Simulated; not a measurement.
# Tl2O4HoBr, a composed functional: a self-consistent calculation at fixed positions

Program: an electronic-structure code (development build), plane waves with its own PAW datasets. The cell is a known structure type with other elements put in, at an estimated volume. It was generated, and needn't be a real material.

## Input

Lengths are in Å, energies in eV and positions fractional. Keys for the starting density, mixing and convergence are left out.

```yaml
crystal:
  lattice:
    - [3.783792, 0.0, 0.0]
    - [0.0, 3.783792, 0.0]
    - [0.0, 0.0, 8.948971]
  atoms:
    - { symbol: Tl, position: [0.5, 0.5, 0.7284] }
    - { symbol: Tl, position: [0.5, 0.5, 0.2716] }
    - { symbol: O, position: [0.5, 0.0, 0.847] }
    - { symbol: O, position: [0.0, 0.5, 0.847] }
    - { symbol: O, position: [0.5, 0.0, 0.153] }
    - { symbol: O, position: [0.0, 0.5, 0.153] }
    - { symbol: Ho, position: [0.0, 0.0, 0.0] }
    - { symbol: Br, position: [0.0, 0.0, 0.5] }
kpoints:
  mp_grid: { grid: [5, 5, 2], shift: [0.5, 0.5, 0.5] }
magnetization:
  spin_polarized: false
scf:
  occupations: { method: fermi_dirac }
  lower_state_search: standard
hamiltonian:
  pseudopotentials: { kind: paw }
  xc: { exchange: r2scan, correlation: pbe }
basis:
  ecutwfc: 500
```

## Result

- Free energy: -39308.1135 eV per cell, -4913.5142 eV per atom (its zero depends on the PAW datasets)
- Energy extrapolated to zero smearing: -39307.9583 eV per cell
- Valence electrons: 78
- k-points at the start of the run: 25 (the crystal's symmetry wasn't imposed)
- Spin: not polarised

Electrons near each atom are the smooth valence density's integral over a sphere (radii in Å: Tl 1.40, O 0.95, Ho 1.40, Br 1.40). The spheres may overlap, only waves up to 11 Å⁻¹ are summed, and the values aren't ionic charges.

| Atom | Electrons |
|---|---|
| Tl 1 | 11.31 |
| Tl 2 | 11.31 |
| O 3 | 5.72 |
| O 4 | 5.72 |
| O 5 | 5.72 |
| O 6 | 5.72 |
| Ho 7 | 18.92 |
| Br 8 | 6.05 |

Long-wave Fourier components of the smooth valence density, as its integral over the cell times exp(-iG·r), in electrons:

| h k l | d, Å | Re | Im |
|---|---|---|---|
| 0 0 1 | 8.949 | 23.5 | 0.00 |
| 0 0 2 | 4.474 | -4.25 | 0.00 |
| 0 1 0 | 3.784 | 2.72 | 0.00 |
| 1 0 0 | 3.784 | 2.73 | 0.00 |
| 0 1 1 | 3.485 | 13.3 | 0.00 |
| 0 1 -1 | 3.485 | 13.3 | 0.00 |
| 1 0 1 | 3.485 | 13.3 | 0.00 |
| 1 0 -1 | 3.485 | 13.3 | 0.00 |
| 0 0 3 | 2.983 | -1.51 | 0.00 |
| 0 1 2 | 2.889 | 28.6 | 0.00 |
| 0 1 -2 | 2.889 | 28.6 | 0.00 |
| 1 0 2 | 2.889 | 28.6 | 0.00 |
| 1 0 -2 | 2.889 | 28.6 | 0.00 |
| 1 1 0 | 2.675 | 9.97 | 0.00 |

This state isn't known to be the ground state.
